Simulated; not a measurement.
# Te4Be2, PBEsol: a self-consistent calculation at fixed positions

Program: an electronic-structure code (development build), plane waves with its own PAW datasets. The cell is a known structure type with other elements put in, then strained and with its atoms displaced. It was generated, and needn't be a real material.

## Input

Lengths are in Å, energies in eV and positions fractional. Keys for the starting density, mixing and convergence are left out.

```yaml
crystal:
  lattice:
    - [-0.180823, 0.066281, 5.480361]
    - [5.422836, -0.059446, -0.180524]
    - [2.746005, 5.09336, -2.768302]
  atoms:
    - { symbol: Te, position: [0.110488, 0.09234, 0.229609] }
    - { symbol: Te, position: [0.918673, 0.885965, 0.776116] }
    - { symbol: Te, position: [0.376705, 0.338297, 0.748793] }
    - { symbol: Te, position: [0.632024, 0.661801, 0.266952] }
    - { symbol: Be, position: [0.261349, 0.988551, 0.006583] }
    - { symbol: Be, position: [0.710024, 0.041162, 0.964947] }
kpoints:
  mp_grid: { grid: [4, 4, 4], shift: [0.5, 0.0, 0.5] }
magnetization:
  spin_polarized: false
scf:
  occupations: { method: fermi_dirac, width: 0.0208 }
  lower_state_search: "off"
hamiltonian:
  pseudopotentials: { kind: paw }
  xc: pbesol
basis:
  ecutwfc: 420
```

## Result

- Free energy: -27783.7692 eV per cell, -4630.6282 eV per atom (its zero depends on the PAW datasets)
- Energy extrapolated to zero smearing: -27783.7658 eV per cell
- Valence electrons: 68
- k-points at the start of the run: 32
- Spin: not polarised

Electrons near each atom are the smooth valence density's integral over a sphere (radii in Å: Te 1.40, Be 1.31). The spheres may overlap, only waves up to 11 Å⁻¹ are summed, and the values aren't ionic charges.

| Atom | Electrons |
|---|---|
| Te 1 | 14.16 |
| Te 2 | 14.19 |
| Te 3 | 14.29 |
| Te 4 | 14.12 |
| Be 5 | 3.03 |
| Be 6 | 2.78 |

Long-wave Fourier components of the smooth valence density, as its integral over the cell times exp(-iG·r), in electrons:

| h k l | d, Å | Re | Im |
|---|---|---|---|
| 0 0 1 | 5.154 | 4.98 | 0.27 |
| 1 0 0 | 4.879 | 2.76 | -1.49 |
| 0 1 0 | 4.834 | 9.27 | 1.12 |
| 1 0 -1 | 4.787 | -0.09 | -1.63 |
| 0 1 1 | 4.752 | 12.5 | -1.72 |
| 1 -1 -1 | 3.981 | -4.28 | -0.57 |
| 1 1 0 | 3.727 | 1.53 | -0.03 |
| 1 -1 0 | 3.200 | 38.2 | -3.79 |
| 1 -1 -2 | 3.103 | -36.8 | 0.95 |
| 1 1 1 | 3.022 | -34.9 | 2.02 |
| 1 1 -1 | 3.018 | 37.3 | 0.26 |
| 1 0 1 | 2.940 | 5.54 | -0.30 |
| 0 1 -1 | 2.929 | -0.85 | 0.17 |
| 1 0 -2 | 2.880 | 2.74 | 1.59 |

This state isn't known to be the ground state.
